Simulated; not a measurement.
# Ga3Nb, PBE with spin-orbit coupling: a self-consistent calculation at fixed positions

Program: an electronic-structure code (development build), plane waves with its own PAW datasets. The cell is strained, with displaced atoms. It was generated, and needn't be a real material.

## Input

Lengths are in Å, energies in eV and positions fractional. Keys for the starting density, mixing and convergence are left out.

```yaml
crystal:
  lattice:
    - [-0.005228, 3.676023, -0.007361]
    - [3.756146, -0.005228, 0.073641]
    - [1.790956, 1.843844, -4.365823]
  atoms:
    - { symbol: Ga, position: [0.465495, 0.492396, 0.999232] }
    - { symbol: Ga, position: [0.804653, 0.282494, 0.507743] }
    - { symbol: Ga, position: [0.201724, 0.766257, 0.509133] }
    - { symbol: Nb, position: [0.034002, 0.047634, 0.01302], spin: 1, spin_axis: [0.3535, 0.36394, -0.86173] }
kpoints:
  mp_grid: { grid: [5, 5, 4], shift: [0.0, 0.0, 0.0] }
magnetization:
  noncollinear: true
  spin_orbit: true
scf:
  occupations: { method: cold, width: 0.0499 }
hamiltonian:
  pseudopotentials: { kind: paw_fr }
  xc: pbe
basis:
  ecutwfc: 420
```

## Result

- Free energy: -15902.3573 eV per cell, -3975.5893 eV per atom (its zero depends on the PAW datasets)
- Energy extrapolated to zero smearing: -15902.3571 eV per cell
- Valence electrons: 52
- k-points at the start of the run: 100
- Spin: spinor wavefunctions, with every site's spin moment under 0.01 μB

Electrons near each atom are the smooth valence density's integral over a sphere (radii in Å: Ga 1.40, Nb 1.40). The spheres may overlap, only waves up to 11 Å⁻¹ are summed, and the values aren't ionic charges.

| Atom | Electrons |
|---|---|
| Ga 1 | 12.55 |
| Ga 2 | 12.40 |
| Ga 3 | 12.35 |
| Nb 4 | 11.60 |

Long-wave Fourier components of the smooth valence density, as its integral over the cell times exp(-iG·r), in electrons:

| h k l | d, Å | Re | Im |
|---|---|---|---|
| 0 0 1 | 4.396 | -1.33 | 0.41 |
| 0 1 0 | 3.502 | -3.16 | -2.72 |
| 0 1 1 | 3.405 | -1.57 | -3.62 |
| 1 0 1 | 3.396 | -8.10 | -4.00 |
| 1 0 0 | 3.387 | 4.29 | -3.89 |
| 1 -1 0 | 2.630 | -1.99 | -0.24 |
| 1 1 1 | 2.623 | -2.45 | 2.50 |
| 0 1 -1 | 2.355 | -2.20 | -1.49 |
| 1 0 2 | 2.296 | 1.58 | -4.06 |
| 1 0 -1 | 2.287 | -7.87 | -2.41 |
| 1 -1 1 | 2.287 | 26.9 | 2.53 |
| 1 1 0 | 2.277 | 25.3 | -2.70 |
| 0 1 2 | 2.268 | -4.16 | -2.33 |
| 1 1 2 | 2.229 | 24.1 | -4.58 |

This state isn't known to be the ground state.
